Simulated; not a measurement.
# SnLuPd2, PBE: a self-consistent calculation at fixed positions

Program: an electronic-structure code (development build), plane waves with its own PAW datasets. The cell is a known structure type with other elements put in, at an estimated volume. It was generated, and needn't be a real material.

## Input

Lengths are in Å, energies in eV and positions fractional. Keys for the starting density, mixing and convergence are left out.

```yaml
crystal:
  lattice:
    - [0.0, 3.29303683, 3.29303683]
    - [3.29303683, 0.0, 3.29303683]
    - [3.29303683, 3.29303683, 0.0]
  atoms:
    - { symbol: Sn, position: [0.5, 0.5, 0.5] }
    - { symbol: Lu, position: [0.0, 0.0, 0.0] }
    - { symbol: Pd, position: [0.25, 0.25, 0.25] }
    - { symbol: Pd, position: [0.75, 0.75, 0.75] }
kpoints:
  mp_grid: { grid: [5, 5, 5], shift: [0.0, 0.0, 0.0] }
magnetization:
  spin_polarized: true
  magnetic_field: 185.84
scf:
  occupations: { method: fermi_dirac, width: 0.0591 }
hamiltonian:
  pseudopotentials: { kind: paw }
  xc: pbe
basis:
  ecutwfc: 420
```

## Result

- Free energy: -34705.6257 eV per cell, -8676.4064 eV per atom (its zero depends on the PAW datasets)
- Energy extrapolated to zero smearing: -34705.6128 eV per cell
- Valence electrons: 75
- k-points at the start of the run: 10
- Spin: collinear, with every site's spin moment under 0.01 μB

Electrons near each atom are the smooth valence density's integral over a sphere (radii in Å: Sn 1.40, Lu 1.40, Pd 1.40). The spheres may overlap, only waves up to 11 Å⁻¹ are summed, and the values aren't ionic charges.

| Atom | Electrons |
|---|---|
| Sn 1 | 12.39 |
| Lu 2 | 23.06 |
| Pd 3 | 17.42 |
| Pd 4 | 17.42 |

Long-wave Fourier components of the smooth valence density, as its integral over the cell times exp(-iG·r), in electrons:

| h k l | d, Å | Re | Im |
|---|---|---|---|
| 0 0 1 | 3.803 | 9.64 | 0.00 |
| 0 1 0 | 3.803 | 9.64 | 0.00 |
| 1 0 0 | 3.803 | 9.64 | 0.00 |
| 1 1 1 | 3.803 | 9.64 | 0.00 |
| 0 1 1 | 3.293 | 1.87 | 0.00 |
| 1 0 1 | 3.293 | 1.87 | 0.00 |
| 1 1 0 | 3.293 | 1.87 | 0.00 |
| 0 1 -1 | 2.329 | 38.8 | 0.00 |
| 1 0 -1 | 2.329 | 38.8 | 0.00 |
| 1 1 2 | 2.329 | 38.8 | 0.00 |
| 1 2 1 | 2.329 | 38.8 | 0.00 |
| 1 -1 0 | 2.329 | 38.8 | 0.00 |
| 2 1 1 | 2.329 | 38.8 | 0.00 |
| 0 1 2 | 1.986 | 7.29 | 0.00 |

This state isn't known to be the ground state.
